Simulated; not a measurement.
# N4Cu4Li4, PBE +U: a self-consistent calculation at fixed positions

Program: an electronic-structure code (development build), plane waves with its own PAW datasets. The cell is a known structure type with other elements put in, at an estimated volume. It was generated, and needn't be a real material.

## Input

Lengths are in Å, energies in eV and positions fractional. Keys for the starting density, mixing and convergence are left out.

```yaml
crystal:
  lattice:
    - [0.0, 0.0, 3.83292089]
    - [4.28373419, -4.28373419, 1.91646095]
    - [4.28373419, 4.28373419, -1.91646095]
  atoms:
    - { symbol: "N", position: [0.0, 0.3071, 0.3071] }
    - { symbol: "N", position: [0.3071, 0.6929, 0.3071] }
    - { symbol: "N", position: [0.0, 0.6929, 0.6929] }
    - { symbol: "N", position: [0.6929, 0.3071, 0.6929] }
    - { symbol: Cu, position: [0.1569, 0.0, 0.3138], spin: 1.0 }
    - { symbol: Cu, position: [0.1569, 0.6862, 0.0], spin: 1.0 }
    - { symbol: Cu, position: [0.8431, 0.0, 0.6862], spin: 1.0 }
    - { symbol: Cu, position: [0.8431, 0.3138, 0.0], spin: 1.0 }
    - { symbol: Li, position: [0.1376, 0.3624, 0.6376] }
    - { symbol: Li, position: [0.5, 0.3624, 0.3624] }
    - { symbol: Li, position: [0.8624, 0.6376, 0.3624] }
    - { symbol: Li, position: [0.5, 0.6376, 0.6376] }
kpoints:
  mp_grid: { grid: [5, 3, 3], shift: [0.5, 0.5, 0.5] }
magnetization:
  spin_polarized: true
scf:
  occupations: { method: fermi_dirac }
  lower_state_search: "off"
hamiltonian:
  pseudopotentials: { kind: paw }
  xc: pbe
  hubbard:
    projectors: all-electron-ortho-atomic
    sites: [{ species: Cu, l: d, u: 2.57, j: 0.57 }]
basis:
  ecutwfc: 420
```

## Result

- Free energy: -28852.3328 eV per cell, -2404.3611 eV per atom (its zero depends on the PAW datasets)
- Energy extrapolated to zero smearing: -28852.1963 eV per cell
- Valence electrons: 108
- k-points at the start of the run: 16
- Spin: collinear, with every site's spin moment under 0.01 μB

Electrons near each atom are the smooth valence density's integral over a sphere (radii in Å: N 1.02, Cu 1.40, Li 1.40). The spheres may overlap, only waves up to 11 Å⁻¹ are summed, and the values aren't ionic charges.

| Atom | Electrons |
|---|---|
| N 1 | 4.83 |
| N 2 | 4.83 |
| N 3 | 4.83 |
| N 4 | 4.83 |
| Cu 5 | 18.98 |
| Cu 6 | 18.98 |
| Cu 7 | 18.98 |
| Cu 8 | 18.98 |
| Li 9 | 3.74 |
| Li 10 | 3.74 |
| Li 11 | 3.74 |
| Li 12 | 3.74 |

Long-wave Fourier components of the smooth valence density, as its integral over the cell times exp(-iG·r), in electrons:

| h k l | d, Å | Re | Im |
|---|---|---|---|
| 0 0 1 | 6.058 | 8.23 | 0.00 |
| 0 1 0 | 6.058 | 8.23 | 0.00 |
| 0 1 1 | 4.284 | -19.6 | 0.00 |
| 0 1 -1 | 4.284 | -19.6 | 0.00 |
| 1 0 0 | 3.499 | 37.6 | 0.00 |
| 1 0 -1 | 3.499 | 37.6 | 0.00 |
| 1 1 0 | 3.499 | 37.6 | 0.00 |
| 1 1 -1 | 3.499 | 37.6 | 0.00 |
| 0 0 2 | 3.029 | -2.59 | 0.00 |
| 0 2 0 | 3.029 | -2.59 | 0.00 |
| 1 0 1 | 2.710 | -15.9 | 0.00 |
| 1 0 -2 | 2.710 | -15.9 | 0.00 |
| 1 1 1 | 2.710 | -15.9 | 0.00 |
| 1 1 -2 | 2.710 | -15.9 | 0.00 |

This state isn't known to be the ground state.
